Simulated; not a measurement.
# Cd4Cl8H4, r2SCAN: a self-consistent calculation at fixed positions

Program: an electronic-structure code (development build), plane waves with its own PAW datasets. The cell is a known structure type with other elements put in, at an estimated volume. It was generated, and needn't be a real material.

## Input

Lengths are in Å, energies in eV and positions fractional. Keys for the starting density, mixing and convergence are left out.

```yaml
crystal:
  lattice:
    - [6.478842, 0.0, 0.0]
    - [3.239421, -6.231845, 0.0]
    - [0.63444, 0.0, -10.319798]
  atoms:
    - { symbol: Cd, position: [0.32971, 0.73732, 0.42199] }
    - { symbol: Cd, position: [0.93297, 0.73732, 0.07801] }
    - { symbol: Cd, position: [0.67029, 0.26268, 0.57801] }
    - { symbol: Cd, position: [0.06703, 0.26268, 0.92199] }
    - { symbol: Cl, position: [0.96452, 0.77844, 0.41871] }
    - { symbol: Cl, position: [0.25704, 0.77844, 0.08129] }
    - { symbol: Cl, position: [0.03548, 0.22156, 0.58129] }
    - { symbol: Cl, position: [0.74296, 0.22156, 0.91871] }
    - { symbol: Cl, position: [0.43754, 0.63738, 0.643] }
    - { symbol: Cl, position: [0.92508, 0.63738, 0.857] }
    - { symbol: Cl, position: [0.56246, 0.36262, 0.357] }
    - { symbol: Cl, position: [0.07492, 0.36262, 0.143] }
    - { symbol: H, position: [0.418, 0.88, 0.367] }
    - { symbol: H, position: [0.702, 0.88, 0.133] }
    - { symbol: H, position: [0.582, 0.12, 0.633] }
    - { symbol: H, position: [0.298, 0.12, 0.867] }
kpoints:
  mp_grid: { grid: [3, 3, 2], shift: [0.0, 0.0, 0.5] }
magnetization:
  spin_polarized: false
scf:
  occupations: { method: fermi_dirac }
  lower_state_search: "off"
hamiltonian:
  pseudopotentials: { kind: paw }
  xc: r2scan
basis:
  ecutwfc: 500
```

## Result

- Free energy: -41805.3522 eV per cell, -2612.8345 eV per atom (its zero depends on the PAW datasets)
- Energy extrapolated to zero smearing: -41805.1893 eV per cell
- Valence electrons: 140
- k-points at the start of the run: 6
- Spin: not polarised

Electrons near each atom are the smooth valence density's integral over a sphere (radii in Å: Cd 1.40, Cl 1.28, H 0.66). The spheres may overlap, only waves up to 11 Å⁻¹ are summed, and the values aren't ionic charges.

| Atom | Electrons |
|---|---|
| Cd 1 | 19.14 |
| Cd 2 | 19.14 |
| Cd 3 | 19.14 |
| Cd 4 | 19.14 |
| Cl 5 | 6.23 |
| Cl 6 | 6.23 |
| Cl 7 | 6.23 |
| Cl 8 | 6.23 |
| Cl 9 | 6.23 |
| Cl 10 | 6.23 |
| Cl 11 | 6.23 |
| Cl 12 | 6.23 |
| H 13 | 0.72 |
| H 14 | 0.72 |
| H 15 | 0.72 |
| H 16 | 0.72 |

Long-wave Fourier components of the smooth valence density, as its integral over the cell times exp(-iG·r), in electrons:

| h k l | d, Å | Re | Im |
|---|---|---|---|
| 0 1 0 | 6.232 | -14.4 | 0.00 |
| 1 0 0 | 5.740 | 23.6 | 0.00 |
| 1 1 0 | 5.740 | 23.6 | 0.00 |
| 0 1 1 | 5.335 | 31.4 | 0.00 |
| 0 1 -1 | 5.335 | -31.4 | 0.00 |
| 0 0 2 | 5.160 | 44.2 | 0.00 |
| 1 0 1 | 5.136 | 33.3 | 0.00 |
| 1 1 1 | 5.136 | -33.3 | 0.00 |
| 1 0 -1 | 4.904 | 55.9 | 0.00 |
| 1 1 -1 | 4.904 | -55.9 | 0.00 |
| 0 1 2 | 3.974 | 1.52 | 0.00 |
| 0 1 -2 | 3.974 | 1.52 | 0.00 |
| 1 0 2 | 3.946 | 30.2 | 0.00 |
| 1 1 2 | 3.946 | 30.2 | 0.00 |

This state isn't known to be the ground state.
